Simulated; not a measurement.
# Ba2CaMoO6, HSE06: a self-consistent calculation at fixed positions

Program: an electronic-structure code (development build), plane waves with its own PAW datasets. The cell matches entry 1563078 of the Crystallography Open Database, at 1.046 times its volume per atom.

## Input

Lengths are in Å, energies in eV and positions fractional. Keys for the starting density, mixing and convergence are left out.

```yaml
crystal:
  lattice:
    - [0.0, 4.253104, 4.253104]
    - [4.253104, 0.0, 4.253104]
    - [4.253104, 4.253104, 0.0]
  atoms:
    - { symbol: Ba, position: [0.25, 0.25, 0.25] }
    - { symbol: Ba, position: [0.75, 0.75, 0.75] }
    - { symbol: Ca, position: [0.0, 0.0, 0.0] }
    - { symbol: Mo, position: [0.5, 0.5, 0.5] }
    - { symbol: O, position: [0.72814, 0.27186, 0.27186] }
    - { symbol: O, position: [0.27186, 0.72814, 0.27186] }
    - { symbol: O, position: [0.27186, 0.72814, 0.72814] }
    - { symbol: O, position: [0.72814, 0.27186, 0.72814] }
    - { symbol: O, position: [0.27186, 0.27186, 0.72814] }
    - { symbol: O, position: [0.72814, 0.72814, 0.27186] }
kpoints:
  mp_grid: { grid: [2, 2, 2], shift: [0, 0, 0] }
magnetization:
  spin_polarized: false
scf:
  occupations: { method: gaussian, width: 0.0175 }
hamiltonian:
  pseudopotentials: { kind: paw }
  xc: hse06
basis:
  ecutwfc: 420
```

## Result

The hybrid ran on the mesh above. Its free energy and density were then corrected to a 4×4×4 mesh, by adding the change that a PBE run showed between the two meshes.

- Free energy: -22099.3438 eV per cell, -2209.9344 eV per atom (its zero depends on the PAW datasets)
- Valence electrons: 80
- k-points at the start of the run: 3
- Spin: not polarised

Electrons near each atom are the smooth valence density's integral over a sphere (radii in Å: Ba 1.40, Ca 1.40, Mo 1.40, O 0.95). The spheres may overlap, only waves up to 11 Å⁻¹ are summed, and the values aren't ionic charges.

| Atom | Electrons |
|---|---|
| Ba 1 | 7.31 |
| Ba 2 | 7.31 |
| Ca 3 | 8.69 |
| Mo 4 | 13.47 |
| O 5 | 5.72 |
| O 6 | 5.72 |
| O 7 | 5.72 |
| O 8 | 5.72 |
| O 9 | 5.72 |
| O 10 | 5.72 |

Long-wave Fourier components of the smooth valence density, as its integral over the cell times exp(-iG·r), in electrons:

| h k l | d, Å | Re | Im |
|---|---|---|---|
| 0 0 1 | 4.911 | -7.43 | 0.00 |
| 0 1 0 | 4.911 | -7.43 | 0.00 |
| 1 0 0 | 4.911 | -7.43 | 0.00 |
| 1 1 1 | 4.911 | -7.43 | 0.00 |
| 0 1 1 | 4.253 | 16.9 | 0.00 |
| 1 0 1 | 4.253 | 16.9 | 0.00 |
| 1 1 0 | 4.253 | 16.9 | 0.00 |
| 0 1 -1 | 3.007 | 11.5 | 0.00 |
| 1 0 -1 | 3.007 | 11.5 | 0.00 |
| 1 1 2 | 3.007 | 11.5 | 0.00 |
| 1 -1 0 | 3.007 | 11.5 | 0.00 |
| 1 2 1 | 3.007 | 11.5 | 0.00 |
| 2 1 1 | 3.007 | 11.5 | 0.00 |
| 0 1 2 | 2.565 | -0.23 | 0.00 |

This state isn't known to be the ground state.
